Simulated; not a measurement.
# BSnSc3, LDA: a self-consistent calculation at fixed positions

Program: an electronic-structure code (development build), plane waves with its own PAW datasets. The cell is a known structure type with other elements put in, then strained and with its atoms displaced. It was generated, and needn't be a real material.

## Input

Lengths are in Å, energies in eV and positions fractional. Keys for the starting density, mixing and convergence are left out.

```yaml
crystal:
  lattice:
    - [4.60658, 0.00876, -0.028034]
    - [0.00876, 4.647384, -0.033505]
    - [-0.028034, -0.033505, 4.710647]
  atoms:
    - { symbol: B, position: [0.511187, 0.504485, 0.505089] }
    - { symbol: Sn, position: [0.002721, 0.99962, 0.011165] }
    - { symbol: Sc, position: [0.003271, 0.486784, 0.509894] }
    - { symbol: Sc, position: [0.503568, 0.982004, 0.503415] }
    - { symbol: Sc, position: [0.504197, 0.492902, 0.004098] }
kpoints:
  mp_grid: { grid: [4, 4, 4], shift: [0.0, 0.5, 0.0] }
magnetization:
  spin_polarized: false
scf:
  occupations: { method: fermi_dirac }
  lower_state_search: "off"
hamiltonian:
  pseudopotentials: { kind: paw }
  xc: lda
basis:
  ecutwfc: 420
```

## Result

- Free energy: -12299.4183 eV per cell, -2459.8837 eV per atom (its zero depends on the PAW datasets)
- Energy extrapolated to zero smearing: -12299.3907 eV per cell
- Valence electrons: 50
- k-points at the start of the run: 32
- Spin: not polarised

Electrons near each atom are the smooth valence density's integral over a sphere (radii in Å: B 1.15, Sn 1.40, Sc 1.40). The spheres may overlap, only waves up to 11 Å⁻¹ are summed, and the values aren't ionic charges.

| Atom | Electrons |
|---|---|
| B 1 | 2.93 |
| Sn 2 | 12.33 |
| Sc 3 | 9.64 |
| Sc 4 | 9.64 |
| Sc 5 | 9.60 |

Long-wave Fourier components of the smooth valence density, as its integral over the cell times exp(-iG·r), in electrons:

| h k l | d, Å | Re | Im |
|---|---|---|---|
| 0 0 1 | 4.710 | 0.10 | -0.20 |
| 0 1 0 | 4.647 | 0.10 | -0.01 |
| 1 0 0 | 4.606 | 0.12 | 0.23 |
| 0 1 -1 | 3.332 | 3.89 | 0.23 |
| 1 0 -1 | 3.313 | 3.88 | 0.12 |
| 0 1 1 | 3.285 | 3.85 | -1.33 |
| 1 1 0 | 3.277 | 3.86 | -1.24 |
| 1 0 1 | 3.274 | 3.81 | -0.34 |
| 1 -1 0 | 3.265 | 3.89 | 0.90 |
| 1 1 -1 | 2.714 | 23.4 | 2.12 |
| 1 -1 1 | 2.686 | 23.1 | -2.96 |
| 1 -1 -1 | 2.682 | 23.2 | -0.77 |
| 1 1 1 | 2.667 | 23.1 | -0.09 |
| 0 0 2 | 2.355 | 22.0 | -2.03 |

This state isn't known to be the ground state.
